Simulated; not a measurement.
# KS2Yb, a composed functional: a self-consistent calculation at fixed positions

Program: an electronic-structure code (development build), plane waves with its own PAW datasets. The cell is a crystal's, with a point defect. It was generated, and needn't be a real material.

## Input

Lengths are in Å, energies in eV and positions fractional. Keys for the starting density, mixing and convergence are left out.

```yaml
crystal:
  lattice:
    - [4.030033, -0.062127, 0.000661]
    - [-2.06882, 3.356409, 0.025762]
    - [0.037082, -2.161601, 7.114656]
  atoms:
    - { symbol: K, position: [0.032242, 0.010017, 0.017306] }
    - { symbol: S, position: [0.466282, 0.959237, 0.494337] }
    - { symbol: Yb, position: [0.23997, 0.519897, 0.715411] }
    - { symbol: S, position: [0.82449, 0.563487, 0.308592] }
kpoints:
  mp_grid: { grid: [3, 3, 2], shift: [0, 0, 0] }
magnetization:
  spin_polarized: false
scf:
  occupations: { method: gaussian, width: 0.0101 }
hamiltonian:
  pseudopotentials: { kind: paw }
  xc: { preset: r2scan0, exx: 0.339 }
basis:
  ecutwfc: 500
```

## Result

The hybrid ran on the mesh above. Its free energy and density were then corrected to a 5×6×3 mesh, by adding the change that an r2SCAN run showed between the two meshes.

- Free energy: -17150.9216 eV per cell, -4287.7304 eV per atom (its zero depends on the PAW datasets)
- Valence electrons: 45
- k-points at the start of the run: 10
- Spin: not polarised

Electrons near each atom are the smooth valence density's integral over a sphere (radii in Å: K 1.40, S 1.32, Yb 1.40). The spheres may overlap, only waves up to 11 Å⁻¹ are summed, and the values aren't ionic charges.

| Atom | Electrons |
|---|---|
| K 1 | 7.94 |
| S 2 | 5.35 |
| Yb 3 | 22.25 |
| S 4 | 5.21 |

Long-wave Fourier components of the smooth valence density, as its integral over the cell times exp(-iG·r), in electrons:

| h k l | d, Å | Re | Im |
|---|---|---|---|
| 0 0 1 | 7.131 | -4.19 | 15.5 |
| 0 0 2 | 3.566 | -10.1 | -6.62 |
| 1 -1 0 | 3.453 | -1.31 | 13.6 |
| 1 0 0 | 3.360 | 4.87 | -16.4 |
| 1 -1 1 | 3.314 | -10.5 | -7.10 |
| 0 1 -1 | 3.277 | 8.14 | 12.8 |
| 1 0 -1 | 3.231 | -11.8 | 3.22 |
| 0 1 0 | 3.188 | -11.6 | 3.56 |
| 1 -1 -1 | 2.936 | 26.1 | -0.05 |
| 1 0 1 | 2.879 | 24.5 | 1.63 |
| 0 1 -2 | 2.804 | 22.3 | -6.46 |
| 1 -1 2 | 2.697 | 12.6 | -12.7 |
| 1 0 -2 | 2.650 | 8.53 | 12.1 |
| 0 1 1 | 2.645 | 5.21 | -15.1 |

This state isn't known to be the ground state.
